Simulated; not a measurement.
# Na3SO4F, PBE: a self-consistent calculation at fixed positions

Program: an electronic-structure code (development build), plane waves with its own PAW datasets. The cell matches entry 9000296 of the Crystallography Open Database, at 1.010 times its volume per atom.

## Input

Lengths are in Å, energies in eV and positions fractional. Keys for the starting density, mixing and convergence are left out.

```yaml
crystal:
  lattice:
    - [4.861931, 0.0, 0.0]
    - [-0.15272, 4.859534, 0.0]
    - [-0.15272, -0.157596, 4.856975]
  atoms:
    - { symbol: Na, position: [0.5, 0.5, 0.0] }
    - { symbol: Na, position: [0.0, 0.5, 0.5] }
    - { symbol: Na, position: [0.5, 0.0, 0.5] }
    - { symbol: S, position: [0.496, 0.496, 0.496] }
    - { symbol: O, position: [0.315, 0.315, 0.315] }
    - { symbol: O, position: [0.671, 0.671, 0.325] }
    - { symbol: O, position: [0.325, 0.671, 0.671] }
    - { symbol: O, position: [0.671, 0.325, 0.671] }
    - { symbol: F, position: [0.0, 0.0, 0.0] }
kpoints:
  mp_grid: { grid: [4, 4, 4], shift: [0.0, 0.0, 0.0] }
magnetization:
  spin_polarized: false
scf:
  occupations: { method: fermi_dirac }
  lower_state_search: "off"
hamiltonian:
  pseudopotentials: { kind: paw }
  xc: pbe
basis:
  ecutwfc: 420
```

## Result

- Free energy: -8437.2243 eV per cell, -937.4694 eV per atom (its zero depends on the PAW datasets)
- Energy extrapolated to zero smearing: -8437.2243 eV per cell
- Valence electrons: 64
- k-points at the start of the run: 13
- Spin: not polarised

Electrons near each atom are the smooth valence density's integral over a sphere (radii in Å: Na 1.40, S 1.32, O 0.95, F 0.96). The spheres may overlap, only waves up to 11 Å⁻¹ are summed, and the values aren't ionic charges.

| Atom | Electrons |
|---|---|
| Na 1 | 9.41 |
| Na 2 | 9.41 |
| Na 3 | 9.41 |
| S 4 | 10.53 |
| O 5 | 6.02 |
| O 6 | 6.04 |
| O 7 | 6.04 |
| O 8 | 6.04 |
| F 9 | 6.63 |

Long-wave Fourier components of the smooth valence density, as the integral over the cell of the density times exp(-iG·r), in electrons:

| h k l | d, Å | Re | Im |
|---|---|---|---|
| 1 0 0 | 4.857 | -14.8 | -0.36 |
| 0 0 1 | 4.857 | -14.8 | -0.36 |
| 0 1 0 | 4.857 | -14.8 | -0.36 |
| 1 0 -1 | 3.491 | 6.15 | 0.00 |
| 0 1 -1 | 3.491 | 6.15 | 0.00 |
| 1 -1 0 | 3.491 | 6.15 | 0.00 |
| 1 1 0 | 3.380 | 5.49 | -0.13 |
| 1 0 1 | 3.380 | 5.49 | -0.13 |
| 0 1 1 | 3.380 | 5.49 | -0.13 |
| 1 1 -1 | 2.835 | 21.6 | -12.3 |
| 1 -1 1 | 2.835 | 21.6 | -12.3 |
| 1 -1 -1 | 2.835 | 21.6 | 12.3 |
| 1 1 1 | 2.717 | 20.2 | 12.3 |
| 2 0 0 | 2.429 | 15.5 | -0.44 |

This state isn't known to be the ground state.
